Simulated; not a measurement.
# Se4In4, r2SCAN: a self-consistent calculation at fixed positions

Program: an electronic-structure code (development build), plane waves with its own PAW datasets. The cell matches entry 1540841 of the Crystallography Open Database, at 1.019 times its volume per atom.

## Input

Lengths are in Å, energies in eV and positions fractional. Keys for the starting density, mixing and convergence are left out.

```yaml
crystal:
  lattice:
    - [11.09076509, 0.0, 0.0]
    - [0.0, 4.13639243, 0.0]
    - [0.22664613, 0.0, 4.63406786]
  atoms:
    - { symbol: Se, position: [0.16, 0.5, 0.482] }
    - { symbol: Se, position: [0.84, 0.5, 0.518] }
    - { symbol: Se, position: [0.34, 0.0, 0.018] }
    - { symbol: Se, position: [0.66, 0.0, 0.982] }
    - { symbol: In, position: [0.384, 0.5, 0.621] }
    - { symbol: In, position: [0.616, 0.5, 0.379] }
    - { symbol: In, position: [0.116, 0.0, 0.879] }
    - { symbol: In, position: [0.884, 0.0, 0.121] }
kpoints:
  mp_grid: { grid: [2, 4, 4], shift: [0.5, 0.0, 0.0] }
magnetization:
  spin_polarized: false
scf:
  occupations: { method: fermi_dirac, width: 0.0142 }
  lower_state_search: "off"
hamiltonian:
  pseudopotentials: { kind: paw }
  xc: r2scan
basis:
  ecutwfc: 500
```

## Result

- Free energy: -44364.7167 eV per cell, -5545.5896 eV per atom (its zero depends on the PAW datasets)
- Energy extrapolated to zero smearing: -44364.7167 eV per cell
- Valence electrons: 116
- k-points at the start of the run: 12
- Spin: not polarised

Electrons near each atom are the smooth valence density's integral over a sphere (radii in Å: Se 1.40, In 1.40). The spheres may overlap, only waves up to 11 Å⁻¹ are summed, and the values aren't ionic charges.

| Atom | Electrons |
|---|---|
| Se 1 | 15.03 |
| Se 2 | 15.03 |
| Se 3 | 15.03 |
| Se 4 | 15.03 |
| In 5 | 11.39 |
| In 6 | 11.39 |
| In 7 | 11.39 |
| In 8 | 11.39 |

Long-wave Fourier components of the smooth valence density, as its integral over the cell times exp(-iG·r), in electrons:

| h k l | d, Å | Re | Im |
|---|---|---|---|
| 2 0 0 | 5.539 | -19.2 | 0.00 |
| 1 0 1 | 4.351 | 5.68 | 0.00 |
| 1 0 -1 | 4.203 | -19.5 | 0.00 |
| 1 1 0 | 3.875 | 0.21 | 0.00 |
| 1 -1 0 | 3.875 | 0.21 | 0.00 |
| 0 1 1 | 3.086 | 66.7 | 0.00 |
| 0 1 -1 | 3.086 | 66.7 | 0.00 |
| 3 0 1 | 2.959 | 46.6 | 0.00 |
| 3 0 -1 | 2.821 | 14.3 | 0.00 |
| 4 0 0 | 2.769 | -53.3 | 0.00 |
| 3 1 0 | 2.755 | 24.9 | 0.00 |
| 3 -1 0 | 2.755 | 24.9 | 0.00 |
| 2 1 1 | 2.734 | 8.12 | 0.00 |
| 2 -1 1 | 2.734 | 8.12 | 0.00 |

This state isn't known to be the ground state.
